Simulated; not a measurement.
# Ge2Hf2O8, PBE: a self-consistent calculation at fixed positions

Program: an electronic-structure code (development build), plane waves with its own PAW datasets. The cell matches entry 1001684 of the Crystallography Open Database, at 1.047 times its volume per atom.

## Input

Lengths are in Å, energies in eV and positions fractional. Keys for the starting density, mixing and convergence are left out.

```yaml
crystal:
  lattice:
    - [0.0, 4.937433, 0.0]
    - [4.937433, 0.0, 0.0]
    - [2.468716, 2.468716, -5.329929]
  atoms:
    - { symbol: Ge, position: [0.0, 0.0, 0.0] }
    - { symbol: Ge, position: [0.75, 0.25, 0.5] }
    - { symbol: Hf, position: [0.5, 0.5, 0.0] }
    - { symbol: Hf, position: [0.25, 0.75, 0.5] }
    - { symbol: O, position: [0.257, 0.3509, 0.8338] }
    - { symbol: O, position: [0.1009, 0.1592, 0.3338] }
    - { symbol: O, position: [0.9092, 0.8153, 0.8338] }
    - { symbol: O, position: [0.5653, 0.507, 0.3338] }
    - { symbol: O, position: [0.493, 0.8991, 0.6662] }
    - { symbol: O, position: [0.6491, 0.0908, 0.1662] }
    - { symbol: O, position: [0.8408, 0.4347, 0.6662] }
    - { symbol: O, position: [0.1847, 0.743, 0.1662] }
kpoints:
  mp_grid: { grid: [4, 4, 4], shift: [0.0, 0.0, 0.0] }
magnetization:
  spin_polarized: false
scf:
  occupations: { method: fermi_dirac }
  lower_state_search: "off"
hamiltonian:
  pseudopotentials: { kind: paw }
  xc: pbe
basis:
  ecutwfc: 420
```

## Result

- Free energy: -44582.8124 eV per cell, -3715.2344 eV per atom (its zero depends on the PAW datasets)
- Energy extrapolated to zero smearing: -44582.8124 eV per cell
- Valence electrons: 128
- k-points at the start of the run: 14
- Spin: not polarised

Electrons near each atom are the smooth valence density's integral over a sphere (radii in Å: Ge 1.40, Hf 1.40, O 0.95). The spheres may overlap, only waves up to 11 Å⁻¹ are summed, and the values aren't ionic charges.

| Atom | Electrons |
|---|---|
| Ge 1 | 14.34 |
| Ge 2 | 14.34 |
| Hf 3 | 23.98 |
| Hf 4 | 23.98 |
| O 5 | 5.78 |
| O 6 | 5.78 |
| O 7 | 5.78 |
| O 8 | 5.78 |
| O 9 | 5.78 |
| O 10 | 5.78 |
| O 11 | 5.78 |
| O 12 | 5.78 |

Long-wave Fourier components of the smooth valence density, as its integral over the cell times exp(-iG·r), in electrons:

| h k l | d, Å | Re | Im |
|---|---|---|---|
| 0 1 1 | 4.480 | -9.53 | -9.53 |
| 0 1 0 | 4.480 | -9.53 | 9.53 |
| 1 0 0 | 4.480 | -9.53 | -9.53 |
| 1 0 1 | 4.480 | -9.53 | 9.53 |
| 1 1 2 | 2.921 | 51.6 | 0.00 |
| 1 -1 -1 | 2.921 | 51.6 | 0.00 |
| 1 1 0 | 2.921 | 51.6 | 0.00 |
| 1 -1 1 | 2.921 | 51.6 | 0.00 |
| 0 1 2 | 2.884 | -2.55 | 2.55 |
| 0 1 -1 | 2.884 | -2.55 | -2.55 |
| 1 0 2 | 2.884 | -2.55 | -2.55 |
| 1 0 -1 | 2.884 | -2.55 | 2.55 |
| 0 0 2 | 2.665 | 33.3 | 0.00 |
| 0 2 1 | 2.469 | 22.8 | 0.00 |

This state isn't known to be the ground state.
